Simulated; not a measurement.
# Na4S4C4N4, a composed functional: a self-consistent calculation at fixed positions

Program: an electronic-structure code (development build), plane waves with its own PAW datasets. The cell is a slab in vacuum. It was generated, and needn't be a real material.

## Input

Lengths are in Å, energies in eV and positions fractional. Keys for the starting density, mixing and convergence are left out.

```yaml
crystal:
  lattice:
    - [6.937871, 0.0, 0.0]
    - [-0.38816, 13.357765, 0.0]
    - [0.0, 0.0, 19.80671126]
  atoms:
    - { symbol: Na, position: [0.113691, 0.396407, 0.50983275] }
    - { symbol: Na, position: [0.619665, 0.113227, 0.50859656] }
    - { symbol: Na, position: [0.872203, 0.897984, 0.57085253] }
    - { symbol: Na, position: [0.386546, 0.613728, 0.56865487] }
    - { symbol: S, position: [0.235386, 0.186472, 0.47464788] }
    - { symbol: S, position: [0.73699, 0.315706, 0.47648859] }
    - { symbol: S, position: [0.414778, 0.689482, 0.43037954] }
    - { symbol: S, position: [0.910128, 0.809582, 0.42914747] }
    - { symbol: C, position: [0.082013, 0.110324, 0.51538778] }
    - { symbol: C, position: [0.58444, 0.38998, 0.51318024] }
    - { symbol: C, position: [0.92421, 0.616631, 0.55806955] }
    - { symbol: C, position: [0.415575, 0.89019, 0.55750039] }
    - { symbol: "N", position: [0.966263, 0.071198, 0.54464174] }
    - { symbol: "N", position: [0.469658, 0.437872, 0.54275251] }
    - { symbol: "N", position: [0.020412, 0.561843, 0.52732525] }
    - { symbol: "N", position: [0.52739, 0.941906, 0.53016445] }
kpoints:
  mp_grid: { grid: [3, 2, 1], shift: [0.0, 0.5, 0.0] }
magnetization:
  spin_polarized: false
scf:
  occupations: { method: fermi_dirac }
  lower_state_search: "off"
hamiltonian:
  pseudopotentials: { kind: paw }
  xc: { exchange: r2scan, correlation: pbesol }
efield:
  axis: 3
  dipole_correction: true
basis:
  ecutwfc: 500
```

## Result

- Free energy: -12144.7027 eV per cell, -759.0439 eV per atom (its zero depends on the PAW datasets)
- Energy extrapolated to zero smearing: -12144.4689 eV per cell
- Valence electrons: 96
- k-points at the start of the run: 3
- Spin: not polarised

Electrons near each atom are the smooth valence density's integral over a sphere (radii in Å: Na 1.40, S 1.32, C 1.06, N 1.02). The spheres may overlap, only waves up to 11 Å⁻¹ are summed, and the values aren't ionic charges.

| Atom | Electrons |
|---|---|
| Na 1 | 8.20 |
| Na 2 | 8.20 |
| Na 3 | 8.13 |
| Na 4 | 8.12 |
| S 5 | 5.62 |
| S 6 | 5.66 |
| S 7 | 4.75 |
| S 8 | 4.73 |
| C 9 | 5.06 |
| C 10 | 4.76 |
| C 11 | 4.43 |
| C 12 | 4.50 |
| N 13 | 5.51 |
| N 14 | 5.29 |
| N 15 | 5.31 |
| N 16 | 5.36 |

Long-wave Fourier components of the smooth valence density, as its integral over the cell times exp(-iG·r), in electrons:

| h k l | d, Å | Re | Im |
|---|---|---|---|
| 0 0 1 | 19.807 | -90.8 | 9.55 |
| 0 1 0 | 13.358 | -0.01 | -0.08 |
| 0 1 1 | 11.075 | -1.74 | 2.51 |
| 0 1 -1 | 11.075 | 1.98 | 1.83 |
| 0 0 2 | 9.903 | 76.4 | -18.1 |
| 0 1 2 | 7.955 | 3.26 | -8.28 |
| 0 1 -2 | 7.955 | -4.08 | -7.13 |
| 1 0 0 | 6.935 | -0.21 | 1.05 |
| 0 2 0 | 6.679 | 7.97 | -0.98 |
| 0 0 3 | 6.602 | -56.5 | 24.5 |
| 1 0 1 | 6.545 | -0.04 | -0.98 |
| 1 0 -1 | 6.545 | 0.48 | -0.93 |
| 0 2 1 | 6.329 | -7.98 | 10.3 |
| 0 2 -1 | 6.329 | -8.20 | -8.31 |

This state isn't known to be the ground state.
